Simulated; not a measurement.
# Pt16, r2SCAN: a self-consistent calculation at fixed positions

Program: an electronic-structure code (development build), plane waves with its own PAW datasets. The cell is a slab in vacuum. It was generated, and needn't be a real material.

## Input

Lengths are in Å, energies in eV and positions fractional. Keys for the starting density, mixing and convergence are left out.

```yaml
crystal:
  lattice:
    - [2.660338, 0.0, 0.0]
    - [-0.924618, 2.498831, 0.0]
    - [0.0, 0.0, 49.36183277]
  atoms:
    - { symbol: Pt, position: [0.748004, 0.800726, 0.17219782] }
    - { symbol: Pt, position: [0.365173, 0.312381, 0.21327837] }
    - { symbol: Pt, position: [0.803571, 0.803696, 0.26492387] }
    - { symbol: Pt, position: [0.322033, 0.157342, 0.30313884] }
    - { symbol: Pt, position: [0.827835, 0.7708, 0.33969102] }
    - { symbol: Pt, position: [0.202047, 0.147668, 0.39016955] }
    - { symbol: Pt, position: [0.776161, 0.872962, 0.42678582] }
    - { symbol: Pt, position: [0.219799, 0.304125, 0.47311774] }
    - { symbol: Pt, position: [0.789653, 0.877965, 0.5223718] }
    - { symbol: Pt, position: [0.234472, 0.414063, 0.56553084] }
    - { symbol: Pt, position: [0.679982, 0.785611, 0.61396952] }
    - { symbol: Pt, position: [0.315108, 0.268083, 0.65592672] }
    - { symbol: Pt, position: [0.740163, 0.816437, 0.69617116] }
    - { symbol: Pt, position: [0.189788, 0.195309, 0.74276324] }
    - { symbol: Pt, position: [0.692309, 0.823626, 0.78316039] }
    - { symbol: Pt, position: [0.202775, 0.323546, 0.82780218] }
kpoints:
  mp_grid: { grid: [7, 7, 1], shift: [0.0, 0.5, 0.0] }
magnetization:
  spin_polarized: false
scf:
  occupations: { method: fermi_dirac, width: 0.0406 }
  lower_state_search: "off"
hamiltonian:
  pseudopotentials: { kind: paw }
  xc: r2scan
efield:
  axis: 3
  dipole_correction: true
basis:
  ecutwfc: 500
```

## Result

- Free energy: -200578.6348 eV per cell, -12536.1647 eV per atom (its zero depends on the PAW datasets)
- Energy extrapolated to zero smearing: -200578.5946 eV per cell
- Valence electrons: 288
- k-points at the start of the run: 25
- Spin: not polarised

Electrons near each atom are the smooth valence density's integral over a sphere (radii in Å: Pt 1.40). The spheres may overlap, only waves up to 11 Å⁻¹ are summed, and the values aren't ionic charges.

| Atom | Electrons |
|---|---|
| Pt 1 | 17.15 |
| Pt 2 | 17.21 |
| Pt 3 | 17.41 |
| Pt 4 | 17.97 |
| Pt 5 | 17.58 |
| Pt 6 | 17.72 |
| Pt 7 | 17.77 |
| Pt 8 | 17.10 |
| Pt 9 | 17.16 |
| Pt 10 | 17.18 |
| Pt 11 | 17.24 |
| Pt 12 | 17.48 |
| Pt 13 | 17.36 |
| Pt 14 | 17.35 |
| Pt 15 | 17.38 |
| Pt 16 | 17.02 |

Long-wave Fourier components of the smooth valence density, as its integral over the cell times exp(-iG·r), in electrons:

| h k l | d, Å | Re | Im |
|---|---|---|---|
| 0 0 1 | 49.362 | -105 | -1.08 |
| 0 0 2 | 24.681 | -67.1 | 2.38 |
| 0 0 3 | 16.454 | -7.36 | -2.33 |
| 0 0 4 | 12.341 | 16.3 | -0.72 |
| 0 0 5 | 9.872 | 24.9 | 0.70 |
| 0 0 6 | 8.227 | 15.7 | 5.41 |
| 0 0 7 | 7.052 | -0.64 | -2.65 |
| 0 0 8 | 6.170 | -27.6 | -13.6 |
| 0 0 9 | 5.485 | -9.85 | 17.5 |
| 0 0 10 | 4.936 | 5.52 | -0.71 |
| 0 0 11 | 4.487 | 7.61 | -7.11 |
| 0 0 12 | 4.114 | 13.6 | -0.38 |
| 0 0 13 | 3.797 | 5.41 | -4.99 |
| 0 0 14 | 3.526 | -16.9 | 19.0 |

This state isn't known to be the ground state.
